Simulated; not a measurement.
# Pt4O8, a composed functional: a self-consistent calculation at fixed positions

Program: an electronic-structure code (development build), plane waves with its own PAW datasets. The cell is a known structure type with other elements put in, then strained and with its atoms displaced. It was generated, and needn't be a real material.

## Input

Lengths are in Å, energies in eV and positions fractional. Keys for the starting density, mixing and convergence are left out.

```yaml
crystal:
  lattice:
    - [4.783422, -0.007565, -0.01461]
    - [-0.007565, 4.800274, -0.003895]
    - [-0.01461, -0.003895, 4.795629]
  atoms:
    - { symbol: Pt, position: [0.004373, 0.999246, 0.997568] }
    - { symbol: Pt, position: [0.508909, 0.995746, 0.487365] }
    - { symbol: Pt, position: [0.489897, 0.484899, 0.988896] }
    - { symbol: Pt, position: [0.002565, 0.500784, 0.500756] }
    - { symbol: O, position: [0.368181, 0.381255, 0.354187] }
    - { symbol: O, position: [0.113083, 0.605482, 0.894327] }
    - { symbol: O, position: [0.875476, 0.141509, 0.610759] }
    - { symbol: O, position: [0.681873, 0.880193, 0.131893] }
    - { symbol: O, position: [0.628081, 0.626891, 0.634243] }
    - { symbol: O, position: [0.886375, 0.37494, 0.135098] }
    - { symbol: O, position: [0.140564, 0.89267, 0.366962] }
    - { symbol: O, position: [0.367451, 0.131488, 0.870188] }
kpoints:
  mp_grid: { grid: [4, 4, 4], shift: [0.5, 0.5, 0.0] }
magnetization:
  spin_polarized: false
scf:
  occupations: { method: fermi_dirac }
  lower_state_search: "off"
hamiltonian:
  pseudopotentials: { kind: paw }
  xc: { exchange: r2scan, correlation: pbesol }
basis:
  ecutwfc: 500
```

## Result

- Free energy: -54743.6538 eV per cell, -4561.9712 eV per atom (its zero depends on the PAW datasets)
- Energy extrapolated to zero smearing: -54743.6366 eV per cell
- Valence electrons: 120
- k-points at the start of the run: 32
- Spin: not polarised

Electrons near each atom are the smooth valence density's integral over a sphere (radii in Å: Pt 1.40, O 0.95). The spheres may overlap, only waves up to 11 Å⁻¹ are summed, and the values aren't ionic charges.

| Atom | Electrons |
|---|---|
| Pt 1 | 17.98 |
| Pt 2 | 17.59 |
| Pt 3 | 17.72 |
| Pt 4 | 17.68 |
| O 5 | 5.84 |
| O 6 | 5.81 |
| O 7 | 5.86 |
| O 8 | 5.94 |
| O 9 | 5.84 |
| O 10 | 5.82 |
| O 11 | 5.85 |
| O 12 | 5.88 |

Long-wave Fourier components of the smooth valence density, as the integral over the cell of the density times exp(-iG·r), in electrons:

| h k l | d, Å | Re | Im |
|---|---|---|---|
| 0 1 0 | 4.800 | -0.49 | -2.22 |
| 0 0 1 | 4.796 | 0.51 | -1.41 |
| 1 0 0 | 4.783 | 2.13 | -0.22 |
| 1 0 -1 | 3.397 | 1.28 | -0.67 |
| 0 1 -1 | 3.395 | -1.10 | 1.16 |
| 1 -1 0 | 3.394 | 1.57 | 1.03 |
| 0 1 1 | 3.390 | -0.69 | -3.16 |
| 1 1 0 | 3.383 | -1.35 | 2.36 |
| 1 0 1 | 3.376 | 1.06 | -2.62 |
| 1 -1 -1 | 2.774 | 28.7 | -2.86 |
| 1 1 -1 | 2.772 | 25.5 | 2.87 |
| 1 -1 1 | 2.766 | 29.9 | -1.00 |
| 1 1 1 | 2.757 | 28.4 | 4.13 |
| 0 2 0 | 2.400 | 34.7 | 2.09 |

This state isn't known to be the ground state.
